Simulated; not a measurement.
# Te6Ce2, PBEsol: a self-consistent calculation at fixed positions

Program: an electronic-structure code (development build), plane waves with its own PAW datasets. The cell is a crystal's, with a point defect. It was generated, and needn't be a real material.

## Input

Lengths are in Å, energies in eV and positions fractional. Keys for the starting density, mixing and convergence are left out.

```yaml
crystal:
  lattice:
    - [4.538419, -0.067595, 0.030484]
    - [2.469938, -12.818037, -0.155886]
    - [-0.030565, -0.057781, -4.294301]
  atoms:
    - { symbol: Te, position: [0.983373, 0.860458, 0.251534] }
    - { symbol: Te, position: [0.887108, 0.114456, 0.790984] }
    - { symbol: Te, position: [0.072595, 0.650816, 0.763538] }
    - { symbol: Ce, position: [0.84371, 0.318204, 0.271535] }
    - { symbol: Ce, position: [0.361352, 0.125804, 0.241321] }
    - { symbol: Te, position: [0.427981, 0.845475, 0.763205] }
    - { symbol: Te, position: [0.221599, 0.426895, 0.815297] }
    - { symbol: Te, position: [0.597206, 0.583346, 0.23834] }
kpoints:
  mp_grid: { grid: [4, 2, 4], shift: [0.5, 0.5, 0.0] }
magnetization:
  spin_polarized: false
scf:
  occupations: { method: fermi_dirac }
  lower_state_search: "off"
hamiltonian:
  pseudopotentials: { kind: paw }
  xc: pbesol
basis:
  ecutwfc: 420
```

## Result

- Free energy: -54381.4437 eV per cell, -6797.6805 eV per atom (its zero depends on the PAW datasets)
- Energy extrapolated to zero smearing: -54381.1498 eV per cell
- Valence electrons: 120
- k-points at the start of the run: 16
- Spin: not polarised

Electrons near each atom are the smooth valence density's integral over a sphere (radii in Å: Te 1.40, Ce 1.40). The spheres may overlap, only waves up to 11 Å⁻¹ are summed, and the values aren't ionic charges.

| Atom | Electrons |
|---|---|
| Te 1 | 14.00 |
| Te 2 | 14.24 |
| Te 3 | 13.94 |
| Ce 4 | 9.35 |
| Ce 5 | 9.40 |
| Te 6 | 14.00 |
| Te 7 | 14.10 |
| Te 8 | 13.97 |

Long-wave Fourier components of the smooth valence density, as its integral over the cell times exp(-iG·r), in electrons:

| h k l | d, Å | Re | Im |
|---|---|---|---|
| 0 1 0 | 12.776 | -2.78 | 9.59 |
| 0 2 0 | 6.388 | -1.02 | -3.63 |
| 1 1 0 | 4.490 | 9.59 | 1.70 |
| 1 0 0 | 4.443 | 12.9 | -5.95 |
| 0 0 1 | 4.293 | 10.1 | 8.22 |
| 0 3 0 | 4.259 | -17.9 | -0.70 |
| 0 1 1 | 4.103 | -5.14 | -2.19 |
| 1 2 0 | 4.056 | 5.33 | -2.86 |
| 0 1 -1 | 4.036 | 0.83 | -1.00 |
| 1 -1 0 | 3.954 | -1.34 | 8.34 |
| 0 2 1 | 3.609 | 5.68 | -0.37 |
| 0 2 -1 | 3.519 | 0.82 | -1.65 |
| 1 3 0 | 3.446 | -3.02 | -3.16 |
| 1 -2 0 | 3.342 | -16.5 | -1.68 |

This state isn't known to be the ground state.
